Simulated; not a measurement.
# Na4Ag2Sb2, BLYP: a self-consistent calculation at fixed positions

Program: an electronic-structure code (development build), plane waves with its own PAW datasets. The cell is a known structure type with other elements put in, at an estimated volume, with no exact symmetry. It was generated, and needn't be a real material.

## Input

Lengths are in Å, energies in eV and positions fractional. Keys for the starting density, mixing and convergence are left out.

```yaml
crystal:
  lattice:
    - [4.76751961, 4.0518866, -0.02327027]
    - [4.72233615, -3.9987616, -0.02292797]
    - [0.02870162, 0.00025041, -5.85559004]
  atoms:
    - { symbol: Na, position: [0.682563, 0.967829, 0.778445] }
    - { symbol: Na, position: [0.291418, 0.069158, 0.288375] }
    - { symbol: Na, position: [0.94858, 0.689364, 0.2549] }
    - { symbol: Na, position: [0.0296, 0.329777, 0.736561] }
    - { symbol: Ag, position: [0.474931, 0.426278, 0.986007] }
    - { symbol: Ag, position: [0.459681, 0.473087, 0.461831] }
    - { symbol: Sb, position: [0.241828, 0.762149, 0.773379] }
    - { symbol: Sb, position: [0.820917, 0.198397, 0.218922] }
kpoints:
  mp_grid: { grid: [3, 3, 3], shift: [0.0, 0.5, 0.5] }
magnetization:
  spin_polarized: false
scf:
  occupations: { method: fermi_dirac, width: 0.0157 }
  lower_state_search: "off"
hamiltonian:
  pseudopotentials: { kind: paw }
  xc: blyp
basis:
  ecutwfc: 420
```

## Result

- Free energy: -34174.7272 eV per cell, -4271.8409 eV per atom (its zero depends on the PAW datasets)
- Energy extrapolated to zero smearing: -34174.7272 eV per cell
- Valence electrons: 104
- k-points at the start of the run: 14
- Spin: not polarised

Electrons near each atom are the smooth valence density's integral over a sphere (radii in Å: Na 1.40, Ag 1.40, Sb 1.40). The spheres may overlap, only waves up to 11 Å⁻¹ are summed, and the values aren't ionic charges.

| Atom | Electrons |
|---|---|
| Na 1 | 8.23 |
| Na 2 | 8.25 |
| Na 3 | 8.23 |
| Na 4 | 8.23 |
| Ag 5 | 18.10 |
| Ag 6 | 18.02 |
| Sb 7 | 13.18 |
| Sb 8 | 13.19 |

Long-wave Fourier components of the smooth valence density, as the integral over the cell of the density times exp(-iG·r), in electrons:

| h k l | d, Å | Re | Im |
|---|---|---|---|
| 1 0 0 | 6.173 | -16.9 | -7.59 |
| 0 1 0 | 6.105 | -18.6 | -11.2 |
| 0 0 1 | 5.855 | 3.41 | -2.37 |
| 1 1 0 | 4.745 | 32.1 | 14.4 |
| 1 0 1 | 4.262 | 10.1 | 1.68 |
| 0 1 1 | 4.239 | -10.9 | -3.87 |
| 1 0 -1 | 4.235 | -11.1 | 7.62 |
| 0 1 -1 | 4.213 | 14.7 | -2.93 |
| 1 -1 0 | 4.025 | 7.25 | 2.66 |
| 1 1 1 | 3.704 | 2.89 | 3.45 |
| 1 1 -1 | 3.669 | 3.65 | 6.43 |
| 1 -1 1 | 3.317 | -21.5 | -10.7 |
| 1 -1 -1 | 3.317 | 14.7 | 7.64 |
| 2 0 0 | 3.087 | 10.2 | 16.4 |

This state isn't known to be the ground state.
